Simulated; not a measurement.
# Mg2Sn2Ni4, PBE: a self-consistent calculation at fixed positions

Program: an electronic-structure code (development build), plane waves with its own PAW datasets. The cell is strained, with displaced atoms. It was generated, and needn't be a real material.

## Input

Lengths are in Å, energies in eV and positions fractional. Keys for the starting density, mixing and convergence are left out.

```yaml
crystal:
  lattice:
    - [-3.002866, 0.023341, 3.084975]
    - [3.13386, 0.029688, 3.215969]
    - [0.006347, 5.833843, 0.053029]
  atoms:
    - { symbol: Mg, position: [0.958255, 0.996034, 0.513636] }
    - { symbol: Mg, position: [0.552094, 0.53601, 0.998571] }
    - { symbol: Sn, position: [0.956162, 0.02734, 0.962808] }
    - { symbol: Sn, position: [0.549521, 0.494201, 0.512827] }
    - { symbol: Ni, position: [0.974412, 0.475308, 0.198617] }
    - { symbol: Ni, position: [0.54614, 0.003616, 0.747435] }
    - { symbol: Ni, position: [0.035183, 0.482863, 0.751332] }
    - { symbol: Ni, position: [0.519159, 0.986819, 0.255159] }
kpoints:
  mp_grid: { grid: [4, 4, 3], shift: [0.5, 0.0, 0.0] }
magnetization:
  spin_polarized: false
scf:
  occupations: { method: fermi_dirac }
  lower_state_search: "off"
hamiltonian:
  pseudopotentials: { kind: paw }
  xc: pbe
basis:
  ecutwfc: 420
```

## Result

- Free energy: -39254.2741 eV per cell, -4906.7843 eV per atom (its zero depends on the PAW datasets)
- Energy extrapolated to zero smearing: -39254.2128 eV per cell
- Valence electrons: 120
- k-points at the start of the run: 24
- Spin: not polarised

Electrons near each atom are the smooth valence density's integral over a sphere (radii in Å: Mg 1.40, Sn 1.40, Ni 1.38). The spheres may overlap, only waves up to 11 Å⁻¹ are summed, and the values aren't ionic charges.

| Atom | Electrons |
|---|---|
| Mg 1 | 9.47 |
| Mg 2 | 9.59 |
| Sn 3 | 12.79 |
| Sn 4 | 12.58 |
| Ni 5 | 17.77 |
| Ni 6 | 18.09 |
| Ni 7 | 17.94 |
| Ni 8 | 17.66 |

Long-wave Fourier components of the smooth valence density, as its integral over the cell times exp(-iG·r), in electrons:

| h k l | d, Å | Re | Im |
|---|---|---|---|
| 0 0 1 | 5.833 | 4.37 | 5.40 |
| 0 1 0 | 4.489 | 0.28 | -3.34 |
| 1 0 0 | 4.303 | 0.44 | 16.3 |
| 0 1 1 | 3.581 | -0.97 | 0.76 |
| 0 1 -1 | 3.534 | -3.73 | -1.63 |
| 1 0 1 | 3.481 | 10.2 | 3.69 |
| 1 0 -1 | 3.445 | 6.11 | -2.28 |
| 1 1 0 | 3.148 | -24.6 | -1.14 |
| 1 -1 0 | 3.066 | -24.2 | 12.6 |
| 0 0 2 | 2.917 | -22.2 | -6.24 |
| 1 1 1 | 2.791 | -13.3 | -1.79 |
| 1 1 -1 | 2.750 | 4.98 | -6.48 |
| 1 -1 -1 | 2.716 | 1.91 | 0.26 |
| 1 -1 1 | 2.712 | -9.66 | 6.16 |

This state isn't known to be the ground state.
